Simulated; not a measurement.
# Ge8Li4Ca4, r2SCAN: a self-consistent calculation at fixed positions

Program: an electronic-structure code (development build), plane waves with its own PAW datasets. The cell matches entry 7222879 of the Crystallography Open Database, at 0.974 times its volume per atom.

## Input

Lengths are in Å, energies in eV and positions fractional. Keys for the starting density, mixing and convergence are left out.

```yaml
crystal:
  lattice:
    - [7.998, 0.0, 0.0]
    - [0.0, 3.894937, 0.0]
    - [0.0, 0.0, 10.67391]
  atoms:
    - { symbol: Ge, position: [0.66, 0.25, 0.677] }
    - { symbol: Ge, position: [0.84, 0.75, 0.177] }
    - { symbol: Ge, position: [0.16, 0.25, 0.823] }
    - { symbol: Ge, position: [0.34, 0.75, 0.323] }
    - { symbol: Li, position: [0.995, 0.25, 0.617] }
    - { symbol: Li, position: [0.505, 0.75, 0.117] }
    - { symbol: Li, position: [0.495, 0.25, 0.883] }
    - { symbol: Li, position: [0.005, 0.75, 0.383] }
    - { symbol: Ge, position: [0.227, 0.25, 0.437] }
    - { symbol: Ge, position: [0.273, 0.75, 0.937] }
    - { symbol: Ge, position: [0.727, 0.25, 0.063] }
    - { symbol: Ge, position: [0.773, 0.75, 0.563] }
    - { symbol: Ca, position: [0.135, 0.25, 0.135] }
    - { symbol: Ca, position: [0.365, 0.75, 0.635] }
    - { symbol: Ca, position: [0.635, 0.25, 0.365] }
    - { symbol: Ca, position: [0.865, 0.75, 0.865] }
kpoints:
  mp_grid: { grid: [3, 5, 2], shift: [0.5, 0.0, 0.0] }
magnetization:
  spin_polarized: false
scf:
  occupations: { method: fermi_dirac }
  lower_state_search: "off"
hamiltonian:
  pseudopotentials: { kind: paw }
  xc: r2scan
basis:
  ecutwfc: 500
```

## Result

- Free energy: -42539.7028 eV per cell, -2658.7314 eV per atom (its zero depends on the PAW datasets)
- Energy extrapolated to zero smearing: -42539.6215 eV per cell
- Valence electrons: 164
- k-points at the start of the run: 12
- Spin: not polarised

Electrons near each atom are the smooth valence density's integral over a sphere (radii in Å: Ge 1.40, Li 1.40, Ca 1.40). The spheres may overlap, only waves up to 11 Å⁻¹ are summed, and the values aren't ionic charges.

| Atom | Electrons |
|---|---|
| Ge 1 | 13.09 |
| Ge 2 | 13.09 |
| Ge 3 | 13.09 |
| Ge 4 | 13.09 |
| Li 5 | 2.80 |
| Li 6 | 2.80 |
| Li 7 | 2.80 |
| Li 8 | 2.80 |
| Ge 9 | 13.08 |
| Ge 10 | 13.08 |
| Ge 11 | 13.08 |
| Ge 12 | 13.08 |
| Ca 13 | 8.42 |
| Ca 14 | 8.42 |
| Ca 15 | 8.42 |
| Ca 16 | 8.42 |

Long-wave Fourier components of the smooth valence density, as its integral over the cell times exp(-iG·r), in electrons:

| h k l | d, Å | Re | Im |
|---|---|---|---|
| 1 0 1 | 6.401 | 12.5 | 0.00 |
| 1 0 -1 | 6.401 | 12.5 | 0.00 |
| 0 0 2 | 5.337 | 1.68 | 0.00 |
| 1 0 2 | 4.439 | 42.4 | 0.00 |
| 1 0 -2 | 4.439 | -42.4 | 0.00 |
| 2 0 0 | 3.999 | -56.5 | 0.00 |
| 2 0 1 | 3.745 | 10.4 | 0.00 |
| 2 0 -1 | 3.745 | -10.4 | 0.00 |
| 0 1 1 | 3.659 | 8.55 | 0.00 |
| 0 1 -1 | 3.659 | -8.55 | 0.00 |
| 1 1 1 | 3.327 | 10.3 | 0.00 |
| 1 1 -1 | 3.327 | 10.3 | 0.00 |
| 1 -1 1 | 3.327 | -10.3 | 0.00 |
| 1 -1 -1 | 3.327 | -10.3 | 0.00 |

This state isn't known to be the ground state.
